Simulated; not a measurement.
# MnOCl4, PBE: a self-consistent calculation at fixed positions

Program: an electronic-structure code (development build), plane waves with its own PAW datasets. The cell is a known structure type with other elements put in, at an estimated volume. It was generated, and needn't be a real material.

## Input

Lengths are in Å, energies in eV and positions fractional. Keys for the starting density, mixing and convergence are left out.

```yaml
crystal:
  lattice:
    - [0.0, 0.0, 4.020469]
    - [4.267031, -4.267031, 2.010235]
    - [4.267031, 4.267031, -2.010235]
  atoms:
    - { symbol: Mn, position: [0.0, 0.0, 0.0] }
    - { symbol: O, position: [0.545, 0.0, 0.0] }
    - { symbol: Cl, position: [0.3373, 0.8085, 0.3253] }
    - { symbol: Cl, position: [0.1458, 0.6747, 0.8085] }
    - { symbol: Cl, position: [0.8205, 0.1915, 0.6747] }
    - { symbol: Cl, position: [0.012, 0.3253, 0.1915] }
kpoints:
  mp_grid: { grid: [5, 3, 3], shift: [0.0, 0.0, 0.0] }
magnetization:
  spin_polarized: false
scf:
  occupations: { method: fermi_dirac }
  lower_state_search: "off"
hamiltonian:
  pseudopotentials: { kind: paw }
  xc: pbe
basis:
  ecutwfc: 420
```

## Result

- Free energy: -8784.0018 eV per cell, -1464.0003 eV per atom (its zero depends on the PAW datasets)
- Energy extrapolated to zero smearing: -8783.8783 eV per cell
- Valence electrons: 49
- k-points at the start of the run: 23
- Spin: not polarised

Electrons near each atom are the smooth valence density's integral over a sphere (radii in Å: Mn 1.40, O 0.95, Cl 1.28). The spheres may overlap, only waves up to 11 Å⁻¹ are summed, and the values aren't ionic charges.

| Atom | Electrons |
|---|---|
| Mn 1 | 14.83 |
| O 2 | 5.41 |
| Cl 3 | 6.05 |
| Cl 4 | 6.05 |
| Cl 5 | 6.05 |
| Cl 6 | 6.05 |

Long-wave Fourier components of the smooth valence density, as its integral over the cell times exp(-iG·r), in electrons:

| h k l | d, Å | Re | Im |
|---|---|---|---|
| 0 0 1 | 6.035 | 17.7 | 0.00 |
| 0 1 0 | 6.035 | 17.7 | 0.00 |
| 0 1 1 | 4.267 | 13.8 | 0.00 |
| 0 1 -1 | 4.267 | 13.8 | 0.00 |
| 1 1 -1 | 3.637 | 13.2 | -2.14 |
| 1 0 -1 | 3.637 | 13.2 | -2.15 |
| 1 1 0 | 3.637 | 13.2 | -2.14 |
| 1 0 0 | 3.637 | 13.2 | -2.14 |
| 0 0 2 | 3.017 | 5.28 | 0.00 |
| 0 2 0 | 3.017 | 5.28 | 0.00 |
| 1 0 -2 | 2.768 | -3.37 | 6.13 |
| 1 1 1 | 2.768 | -3.37 | 6.13 |
| 1 1 -2 | 2.768 | 4.85 | 1.69 |
| 1 2 0 | 2.768 | 4.85 | 1.69 |

This state isn't known to be the ground state.
